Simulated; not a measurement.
# Yb2C2N6H6, a composed functional: a self-consistent calculation at fixed positions

Program: an electronic-structure code (development build), plane waves with its own PAW datasets. The cell matches entry 4347866 of the Crystallography Open Database, at 0.993 times its volume per atom.

## Input

Lengths are in Å, energies in eV and positions fractional. Keys for the starting density, mixing and convergence are left out.

```yaml
crystal:
  lattice:
    - [2.623363, 4.543803, 0.0]
    - [-2.623373, 4.543803, 0.0]
    - [0.0, 0.0, 6.654067]
  atoms:
    - { symbol: Yb, position: [0.0, 0.0, 0.0] }
    - { symbol: Yb, position: [0.0, 0.0, 0.5] }
    - { symbol: C, position: [0.33333, 0.33334, 0.25] }
    - { symbol: C, position: [0.66667, 0.66666, 0.75] }
    - { symbol: "N", position: [0.3174, 0.0806, 0.25] }
    - { symbol: "N", position: [0.9194, 0.398, 0.75] }
    - { symbol: "N", position: [0.602, 0.3174, 0.25] }
    - { symbol: "N", position: [0.6826, 0.9194, 0.75] }
    - { symbol: "N", position: [0.0806, 0.602, 0.25] }
    - { symbol: "N", position: [0.398, 0.6826, 0.75] }
    - { symbol: H, position: [0.5294, 0.9097, 0.25] }
    - { symbol: H, position: [0.0903, 0.4391, 0.75] }
    - { symbol: H, position: [0.5609, 0.5294, 0.25] }
    - { symbol: H, position: [0.4706, 0.0903, 0.75] }
    - { symbol: H, position: [0.9097, 0.5609, 0.25] }
    - { symbol: H, position: [0.4391, 0.4706, 0.75] }
kpoints:
  mp_grid: { grid: [4, 4, 3], shift: [0.0, 0.0, 0.0] }
magnetization:
  spin_polarized: false
scf:
  occupations: { method: fermi_dirac }
  lower_state_search: "off"
hamiltonian:
  pseudopotentials: { kind: paw }
  xc: { exchange: { rpw86: 0.44, b88: 0.56 }, correlation: lyp }
basis:
  ecutwfc: 420
```

## Result

- Free energy: -30599.4615 eV per cell, -1912.4663 eV per atom (its zero depends on the PAW datasets)
- Energy extrapolated to zero smearing: -30599.4189 eV per cell
- Valence electrons: 92
- k-points at the start of the run: 8
- Spin: not polarised

Electrons near each atom are the smooth valence density's integral over a sphere (radii in Å: Yb 1.40, C 1.06, N 1.02, H 0.66). The spheres may overlap, only waves up to 11 Å⁻¹ are summed, and the values aren't ionic charges.

| Atom | Electrons |
|---|---|
| Yb 1 | 22.10 |
| Yb 2 | 22.10 |
| C 3 | 5.11 |
| C 4 | 5.11 |
| N 5 | 5.40 |
| N 6 | 5.40 |
| N 7 | 5.40 |
| N 8 | 5.40 |
| N 9 | 5.40 |
| N 10 | 5.40 |
| H 11 | 0.98 |
| H 12 | 0.98 |
| H 13 | 0.98 |
| H 14 | 0.98 |
| H 15 | 0.98 |
| H 16 | 0.98 |

Long-wave Fourier components of the smooth valence density, as its integral over the cell times exp(-iG·r), in electrons:

| h k l | d, Å | Re | Im |
|---|---|---|---|
| 1 0 0 | 4.544 | 32.4 | 0.00 |
| 0 1 0 | 4.544 | 32.4 | 0.00 |
| 1 1 0 | 4.544 | 32.4 | 0.00 |
| 0 1 1 | 3.752 | -9.49 | 0.00 |
| 0 1 -1 | 3.752 | 9.49 | 0.00 |
| 1 0 1 | 3.752 | -9.49 | 0.00 |
| 1 0 -1 | 3.752 | 9.49 | 0.00 |
| 1 1 1 | 3.752 | 9.49 | 0.00 |
| 1 1 -1 | 3.752 | -9.49 | 0.00 |
| 0 0 2 | 3.327 | 4.12 | 0.00 |
| 0 1 2 | 2.684 | 35.8 | 0.00 |
| 0 1 -2 | 2.684 | 35.8 | 0.00 |
| 1 0 2 | 2.684 | 35.8 | 0.00 |
| 1 0 -2 | 2.684 | 35.8 | 0.00 |

This state isn't known to be the ground state.
